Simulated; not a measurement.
# Pt2Se4, r2SCAN: a self-consistent calculation at fixed positions

Program: an electronic-structure code (development build), plane waves with its own PAW datasets. The cell is disordered. It was generated, and needn't be a real material.

## Input

Lengths are in Å, energies in eV and positions fractional. Keys for the starting density, mixing and convergence are left out.

```yaml
crystal:
  lattice:
    - [4.453718, -0.511765, 0.703376]
    - [-0.013602, 6.217724, -1.130075]
    - [-0.838186, 0.79108, 4.390023]
  atoms:
    - { symbol: Pt, position: [0.297298, 0.625099, 0.644387] }
    - { symbol: Pt, position: [0.834734, 0.281896, 0.673119] }
    - { symbol: Se, position: [0.840748, 0.856149, 0.806152] }
    - { symbol: Se, position: [0.360934, 0.292589, 0.038709] }
    - { symbol: Se, position: [0.771088, 0.614375, 0.278778] }
    - { symbol: Se, position: [0.291288, 0.050851, 0.511379] }
kpoints:
  mp_grid: { grid: [4, 3, 4], shift: [0.5, 0.5, 0.0] }
magnetization:
  spin_polarized: false
scf:
  occupations: { method: gaussian, width: 0.024 }
  lower_state_search: "off"
hamiltonian:
  pseudopotentials: { kind: paw }
  xc: r2scan
basis:
  ecutwfc: 500
```

## Result

- Free energy: -46982.9951 eV per cell, -7830.4992 eV per atom (its zero depends on the PAW datasets)
- Energy extrapolated to zero smearing: -46982.9941 eV per cell
- Valence electrons: 100
- k-points at the start of the run: 24
- Spin: not polarised

Electrons near each atom are the smooth valence density's integral over a sphere (radii in Å: Pt 1.40, Se 1.40). The spheres may overlap, only waves up to 11 Å⁻¹ are summed, and the values aren't ionic charges.

| Atom | Electrons |
|---|---|
| Pt 1 | 16.77 |
| Pt 2 | 16.77 |
| Se 3 | 14.90 |
| Se 4 | 14.83 |
| Se 5 | 14.83 |
| Se 6 | 14.90 |

Long-wave Fourier components of the smooth valence density, as its integral over the cell times exp(-iG·r), in electrons:

| h k l | d, Å | Re | Im |
|---|---|---|---|
| 0 1 0 | 6.256 | -6.48 | -1.95 |
| 0 0 1 | 4.533 | -13.5 | 21.0 |
| 1 0 0 | 4.487 | 0.07 | -0.03 |
| 1 -1 0 | 3.917 | 12.6 | -10.7 |
| 0 1 -1 | 3.685 | -3.95 | -13.7 |
| 0 1 1 | 3.656 | -3.29 | 2.80 |
| 1 1 0 | 3.425 | -5.85 | 0.72 |
| 1 0 -1 | 3.274 | -3.65 | -2.40 |
| 0 2 0 | 3.128 | -12.1 | -8.03 |
| 1 0 1 | 3.109 | -2.22 | 13.9 |
| 1 -1 -1 | 3.024 | 40.4 | 12.1 |
| 1 -1 1 | 2.907 | -1.34 | -9.99 |
| 1 1 -1 | 2.792 | 2.07 | 2.48 |
| 1 -2 0 | 2.755 | 10.9 | -16.9 |

This state isn't known to be the ground state.
